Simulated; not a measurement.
# Cu2Si2Dy2, PBE: a self-consistent calculation at fixed positions

Program: an electronic-structure code (development build), plane waves with its own PAW datasets. The cell is strained, with displaced atoms. It was generated, and needn't be a real material.

## Input

Lengths are in Å, energies in eV and positions fractional. Keys for the starting density, mixing and convergence are left out.

```yaml
crystal:
  lattice:
    - [2.13135, 3.646898, -0.027148]
    - [-1.988708, 3.564543, -0.027843]
    - [0.001243, -0.056789, 7.454593]
  atoms:
    - { symbol: Cu, position: [0.300101, 0.260189, 0.245367] }
    - { symbol: Cu, position: [0.564261, 0.744873, 0.760013] }
    - { symbol: Si, position: [0.375749, 0.258608, 0.729894] }
    - { symbol: Si, position: [0.688653, 0.618149, 0.234122] }
    - { symbol: Dy, position: [0.022285, 0.998886, 0.978826] }
    - { symbol: Dy, position: [0.936213, 0.03285, 0.500946] }
kpoints:
  mp_grid: { grid: [5, 5, 3], shift: [0.0, 0.0, 0.5] }
magnetization:
  spin_polarized: false
scf:
  occupations: { method: fermi_dirac, width: 0.046 }
  lower_state_search: "off"
hamiltonian:
  pseudopotentials: { kind: paw }
  xc: pbe
basis:
  ecutwfc: 420
```

## Result

- Free energy: -35725.7230 eV per cell, -5954.2872 eV per atom (its zero depends on the PAW datasets)
- Energy extrapolated to zero smearing: -35725.4692 eV per cell
- Valence electrons: 86
- k-points at the start of the run: 38
- Spin: not polarised

Electrons near each atom are the smooth valence density's integral over a sphere (radii in Å: Cu 1.40, Si 1.40, Dy 1.40). The spheres may overlap, only waves up to 11 Å⁻¹ are summed, and the values aren't ionic charges.

| Atom | Electrons |
|---|---|
| Cu 1 | 18.80 |
| Cu 2 | 19.13 |
| Si 3 | 4.32 |
| Si 4 | 3.50 |
| Dy 5 | 17.99 |
| Dy 6 | 17.96 |

Long-wave Fourier components of the smooth valence density, as its integral over the cell times exp(-iG·r), in electrons:

| h k l | d, Å | Re | Im |
|---|---|---|---|
| 0 0 1 | 7.454 | 1.42 | 2.49 |
| 0 0 2 | 3.727 | -6.57 | 3.88 |
| 1 0 0 | 3.638 | 6.08 | -4.80 |
| 1 1 0 | 3.603 | 6.03 | -8.31 |
| 0 1 0 | 3.515 | 25.1 | -3.36 |
| 1 0 -1 | 3.279 | 17.7 | 0.98 |
| 1 1 -1 | 3.264 | -18.1 | -15.3 |
| 1 0 1 | 3.260 | -17.9 | -14.7 |
| 1 1 1 | 3.225 | 16.8 | 4.58 |
| 0 1 -1 | 3.190 | 27.7 | 0.28 |
| 0 1 1 | 3.170 | -27.6 | 6.83 |
| 1 0 -2 | 2.612 | 39.5 | 8.66 |
| 1 1 -2 | 2.611 | 37.8 | 5.32 |
| 1 0 2 | 2.594 | 37.4 | 12.0 |

This state isn't known to be the ground state.
